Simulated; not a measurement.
# Zr6Sn2Fe, PBE: a self-consistent calculation at fixed positions

Program: an electronic-structure code (development build), plane waves with its own PAW datasets. The cell is a known structure type with other elements put in, at an estimated volume. It was generated, and needn't be a real material.

## Input

Lengths are in Å, energies in eV and positions fractional. Keys for the starting density, mixing and convergence are left out.

```yaml
crystal:
  lattice:
    - [8.319016, 0.0, 0.0]
    - [-4.159508, 7.204482, 0.0]
    - [0.0, 0.0, 3.529283]
  atoms:
    - { symbol: Zr, position: [0.2531, 0.0, 0.5] }
    - { symbol: Zr, position: [0.7469, 0.7469, 0.5] }
    - { symbol: Zr, position: [0.0, 0.2531, 0.5] }
    - { symbol: Sn, position: [0.3333, 0.6667, 0.5] }
    - { symbol: Sn, position: [0.6667, 0.3333, 0.5] }
    - { symbol: Fe, position: [0.0, 0.0, 0.0] }
    - { symbol: Zr, position: [0.6035, 0.0, 0.0] }
    - { symbol: Zr, position: [0.3965, 0.3965, 0.0] }
    - { symbol: Zr, position: [0.0, 0.6035, 0.0] }
kpoints:
  mp_grid: { grid: [3, 3, 5], shift: [0.0, 0.0, 0.5] }
magnetization:
  spin_polarized: false
scf:
  occupations: { method: gaussian, width: 0.1533 }
  lower_state_search: "off"
hamiltonian:
  pseudopotentials: { kind: paw }
  xc: pbe
basis:
  ecutwfc: 420
```

## Result

- Free energy: -41634.7791 eV per cell, -4626.0866 eV per atom (its zero depends on the PAW datasets)
- Energy extrapolated to zero smearing: -41634.7034 eV per cell
- Valence electrons: 116
- k-points at the start of the run: 12
- Spin: not polarised

Electrons near each atom are the smooth valence density's integral over a sphere (radii in Å: Zr 1.40, Sn 1.40, Fe 1.40). The spheres may overlap, only waves up to 11 Å⁻¹ are summed, and the values aren't ionic charges.

| Atom | Electrons |
|---|---|
| Zr 1 | 9.91 |
| Zr 2 | 9.90 |
| Zr 3 | 9.91 |
| Sn 4 | 12.39 |
| Sn 5 | 12.39 |
| Fe 6 | 15.65 |
| Zr 7 | 9.88 |
| Zr 8 | 9.88 |
| Zr 9 | 9.88 |

Long-wave Fourier components of the smooth valence density, as its integral over the cell times exp(-iG·r), in electrons:

| h k l | d, Å | Re | Im |
|---|---|---|---|
| 0 1 0 | 7.205 | 6.39 | 0.00 |
| 1 0 0 | 7.205 | 6.39 | 0.00 |
| 1 -1 0 | 7.205 | 6.37 | 0.00 |
| 1 1 0 | 4.160 | 14.9 | 1.12 |
| 1 -2 0 | 4.160 | 14.9 | 1.12 |
| 2 -1 0 | 4.160 | 14.9 | -1.12 |
| 0 2 0 | 3.602 | 6.92 | 0.00 |
| 2 0 0 | 3.602 | 6.92 | 0.00 |
| 2 -2 0 | 3.602 | 6.94 | 0.00 |
| 0 0 1 | 3.529 | -6.11 | 0.00 |
| 0 1 1 | 3.169 | 10.7 | 0.00 |
| 0 1 -1 | 3.169 | 10.7 | 0.00 |
| 1 0 1 | 3.169 | 10.7 | 0.00 |
| 1 0 -1 | 3.169 | 10.7 | 0.00 |

This state isn't known to be the ground state.
